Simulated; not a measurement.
# As4BrO6Rb, PBE: a self-consistent calculation at fixed positions

Program: an electronic-structure code (development build), plane waves with its own PAW datasets. The cell is a known structure type with other elements put in, then strained and with its atoms displaced. It was generated, and needn't be a real material.

## Input

Lengths are in Å, energies in eV and positions fractional. Keys for the starting density, mixing and convergence are left out.

```yaml
crystal:
  lattice:
    - [2.624739, 4.533365, -0.003705]
    - [-2.621654, 4.531583, -0.005398]
    - [0.002888, -0.008962, 8.923728]
  atoms:
    - { symbol: As, position: [0.330945, 0.36108, 0.205134] }
    - { symbol: As, position: [0.654195, 0.681799, 0.210823] }
    - { symbol: As, position: [0.357227, 0.325122, 0.779925] }
    - { symbol: As, position: [0.670146, 0.645702, 0.799878] }
    - { symbol: Br, position: [0.97401, 0.012597, 0.004934] }
    - { symbol: O, position: [0.496512, 0.499531, 0.322007] }
    - { symbol: O, position: [0.512059, 0.004154, 0.315852] }
    - { symbol: O, position: [0.998013, 0.512459, 0.304166] }
    - { symbol: O, position: [0.017466, 0.48306, 0.679055] }
    - { symbol: O, position: [0.516468, 0.979721, 0.684304] }
    - { symbol: O, position: [0.49153, 0.473051, 0.691586] }
    - { symbol: Rb, position: [0.023851, 0.97101, 0.51285] }
kpoints:
  mp_grid: { grid: [4, 4, 2], shift: [0.0, 0.5, 0.0] }
magnetization:
  spin_polarized: false
scf:
  occupations: { method: fermi_dirac }
  lower_state_search: "off"
hamiltonian:
  pseudopotentials: { kind: paw }
  xc: pbe
basis:
  ecutwfc: 420
```

## Result

- Free energy: -28878.2856 eV per cell, -2406.5238 eV per atom (its zero depends on the PAW datasets)
- Energy extrapolated to zero smearing: -28878.2856 eV per cell
- Valence electrons: 112
- k-points at the start of the run: 16
- Spin: not polarised

Electrons near each atom are the smooth valence density's integral over a sphere (radii in Å: As 1.40, Br 1.40, O 0.95, Rb 1.40). The spheres may overlap, only waves up to 11 Å⁻¹ are summed, and the values aren't ionic charges.

| Atom | Electrons |
|---|---|
| As 1 | 15.20 |
| As 2 | 15.27 |
| As 3 | 16.42 |
| As 4 | 14.57 |
| Br 5 | 6.04 |
| O 6 | 5.83 |
| O 7 | 5.78 |
| O 8 | 5.85 |
| O 9 | 5.75 |
| O 10 | 5.79 |
| O 11 | 6.11 |
| Rb 12 | 7.47 |

Long-wave Fourier components of the smooth valence density, as its integral over the cell times exp(-iG·r), in electrons:

| h k l | d, Å | Re | Im |
|---|---|---|---|
| 0 0 1 | 8.924 | -1.04 | 0.44 |
| 1 0 0 | 4.542 | -25.9 | 0.39 |
| 0 1 0 | 4.539 | -25.3 | 0.67 |
| 1 1 0 | 4.532 | -20.2 | 3.63 |
| 0 0 2 | 4.462 | -52.2 | -2.06 |
| 1 0 -1 | 4.049 | -2.93 | 3.08 |
| 0 1 -1 | 4.049 | -7.87 | -0.56 |
| 1 0 1 | 4.047 | -3.84 | 1.80 |
| 1 1 -1 | 4.044 | -2.64 | -2.32 |
| 0 1 1 | 4.043 | 0.13 | 0.09 |
| 1 1 1 | 4.038 | -1.91 | -0.11 |
| 0 1 -2 | 3.185 | 34.1 | 1.82 |
| 1 0 -2 | 3.184 | 36.1 | 2.09 |
| 1 1 -2 | 3.183 | 26.1 | -3.22 |

This state isn't known to be the ground state.
